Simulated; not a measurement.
# Pt12Sn4, PBE: a self-consistent calculation at fixed positions

Program: an electronic-structure code (development build), plane waves with its own PAW datasets. The cell is strained, with displaced atoms. It was generated, and needn't be a real material.

## Input

Lengths are in Å, energies in eV and positions fractional. Keys for the starting density, mixing and convergence are left out.

```yaml
crystal:
  lattice:
    - [3.945453, 3.942631, -3.943014]
    - [-3.953119, 3.954998, 3.947714]
    - [3.958527, -0.001483, 3.954605]
  atoms:
    - { symbol: Pt, position: [0.356409, 0.09305, 0.761983] }
    - { symbol: Pt, position: [0.87096, 0.599564, 0.740566] }
    - { symbol: Pt, position: [0.085395, 0.37989, 0.271005] }
    - { symbol: Pt, position: [0.647946, 0.847928, 0.234669] }
    - { symbol: Pt, position: [0.997179, 0.009648, 0.536398] }
    - { symbol: Pt, position: [0.480811, 0.50403, 0.543089] }
    - { symbol: Pt, position: [0.758629, 0.271951, 0.009558] }
    - { symbol: Pt, position: [0.277385, 0.750053, 0.033612] }
    - { symbol: Pt, position: [0.360566, 0.102073, 0.200769] }
    - { symbol: Pt, position: [0.899022, 0.636632, 0.27224] }
    - { symbol: Pt, position: [0.124514, 0.389669, 0.722902] }
    - { symbol: Pt, position: [0.60556, 0.848898, 0.712029] }
    - { symbol: Sn, position: [0.001765, 0.002185, 0.94141] }
    - { symbol: Sn, position: [0.492975, 0.478001, 0.006359] }
    - { symbol: Sn, position: [0.747953, 0.292807, 0.500832] }
    - { symbol: Sn, position: [0.27571, 0.795433, 0.470059] }
kpoints:
  mp_grid: { grid: [3, 3, 3], shift: [0.0, 0.5, 0.0] }
magnetization:
  spin_polarized: false
scf:
  occupations: { method: fermi_dirac }
  lower_state_search: "off"
hamiltonian:
  pseudopotentials: { kind: paw }
  xc: pbe
basis:
  ecutwfc: 420
```

## Result

- Free energy: -174370.5852 eV per cell, -10898.1616 eV per atom (its zero depends on the PAW datasets)
- Energy extrapolated to zero smearing: -174370.5015 eV per cell
- Valence electrons: 272
- k-points at the start of the run: 14
- Spin: not polarised

Electrons near each atom are the smooth valence density's integral over a sphere (radii in Å: Pt 1.40, Sn 1.40). The spheres may overlap, only waves up to 11 Å⁻¹ are summed, and the values aren't ionic charges.

| Atom | Electrons |
|---|---|
| Pt 1 | 17.43 |
| Pt 2 | 17.38 |
| Pt 3 | 17.34 |
| Pt 4 | 17.18 |
| Pt 5 | 17.40 |
| Pt 6 | 17.37 |
| Pt 7 | 17.25 |
| Pt 8 | 17.39 |
| Pt 9 | 17.39 |
| Pt 10 | 17.37 |
| Pt 11 | 17.35 |
| Pt 12 | 17.32 |
| Sn 13 | 12.79 |
| Sn 14 | 12.54 |
| Sn 15 | 12.73 |
| Sn 16 | 12.84 |

Long-wave Fourier components of the smooth valence density, as its integral over the cell times exp(-iG·r), in electrons:

| h k l | d, Å | Re | Im |
|---|---|---|---|
| 0 1 0 | 6.454 | -4.59 | 5.66 |
| 1 0 0 | 6.441 | 2.83 | -2.48 |
| 0 0 1 | 5.595 | -4.01 | 5.41 |
| 1 -1 0 | 5.582 | -5.13 | -2.10 |
| 0 1 -1 | 4.230 | -0.28 | -6.04 |
| 0 1 1 | 4.226 | 11.1 | -3.66 |
| 1 0 1 | 4.224 | -7.04 | -4.93 |
| 1 0 -1 | 4.224 | -8.21 | -1.44 |
| 1 -1 1 | 3.954 | -13.2 | 5.78 |
| 1 -1 -1 | 3.950 | -11.8 | -19.7 |
| 1 1 0 | 3.949 | -13.1 | -22.0 |
| 1 -2 0 | 3.369 | 13.7 | -9.30 |
| 2 -1 0 | 3.364 | -4.48 | 2.70 |
| 0 2 0 | 3.227 | 7.68 | 13.0 |

This state isn't known to be the ground state.
